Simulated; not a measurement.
# Sr4Zn2N4, LDA: a self-consistent calculation at fixed positions

Program: an electronic-structure code (development build), plane waves with its own PAW datasets. The cell is strained, with displaced atoms. It was generated, and needn't be a real material.

## Input

Lengths are in Å, energies in eV and positions fractional. Keys for the starting density, mixing and convergence are left out.

```yaml
crystal:
  lattice:
    - [-0.033754, 7.761425, 0.012341]
    - [3.957184, -0.016877, -0.011727]
    - [1.98982, 1.92157, -6.5414]
  atoms:
    - { symbol: Sr, position: [0.161014, 0.347015, 0.321796] }
    - { symbol: Sr, position: [0.673473, 0.363485, 0.305199] }
    - { symbol: Sr, position: [0.334813, 0.659651, 0.685352] }
    - { symbol: Sr, position: [0.829183, 0.638442, 0.699116] }
    - { symbol: Zn, position: [0.993765, 0.00625, 0.004384] }
    - { symbol: Zn, position: [0.497369, 0.01659, 0.966348] }
    - { symbol: "N", position: [0.080499, 0.130876, 0.680721] }
    - { symbol: "N", position: [0.57786, 0.141715, 0.703282] }
    - { symbol: "N", position: [0.432872, 0.891577, 0.297384] }
    - { symbol: "N", position: [0.926893, 0.860953, 0.286901] }
kpoints:
  mp_grid: { grid: [3, 5, 3], shift: [0.5, 0.5, 0.0] }
magnetization:
  spin_polarized: false
scf:
  occupations: { method: fermi_dirac }
  lower_state_search: "off"
hamiltonian:
  pseudopotentials: { kind: paw }
  xc: lda
basis:
  ecutwfc: 420
```

## Result

- Free energy: -21770.3200 eV per cell, -2177.0320 eV per atom (its zero depends on the PAW datasets)
- Energy extrapolated to zero smearing: -21770.3135 eV per cell
- Valence electrons: 84
- k-points at the start of the run: 23
- Spin: not polarised

Electrons near each atom are the smooth valence density's integral over a sphere (radii in Å: Sr 1.40, Zn 1.40, N 1.02). The spheres may overlap, only waves up to 11 Å⁻¹ are summed, and the values aren't ionic charges.

| Atom | Electrons |
|---|---|
| Sr 1 | 8.13 |
| Sr 2 | 8.09 |
| Sr 3 | 8.10 |
| Sr 4 | 8.06 |
| Zn 5 | 11.60 |
| Zn 6 | 11.85 |
| N 7 | 4.61 |
| N 8 | 4.80 |
| N 9 | 4.56 |
| N 10 | 4.68 |

Long-wave Fourier components of the smooth valence density, as the integral over the cell of the density times exp(-iG·r), in electrons:

| h k l | d, Å | Re | Im |
|---|---|---|---|
| 1 0 0 | 7.447 | 0.18 | 0.78 |
| 0 0 1 | 6.538 | 3.40 | 1.84 |
| 1 0 1 | 5.788 | 0.19 | -1.47 |
| 1 0 -1 | 4.344 | -0.53 | 4.40 |
| 0 1 1 | 3.794 | 14.5 | 0.90 |
| 0 1 0 | 3.781 | 15.8 | -1.67 |
| 2 0 0 | 3.723 | 16.5 | 0.42 |
| 2 0 1 | 3.717 | 13.8 | 2.89 |
| 1 -1 0 | 3.502 | -0.40 | -1.50 |
| 1 1 1 | 3.484 | 0.36 | 0.67 |
| 1 0 2 | 3.362 | 0.97 | -5.94 |
| 1 -1 -1 | 3.286 | -0.03 | 1.35 |
| 0 0 2 | 3.269 | -10.5 | 2.42 |
| 1 1 0 | 3.254 | -0.60 | -0.61 |

This state isn't known to be the ground state.
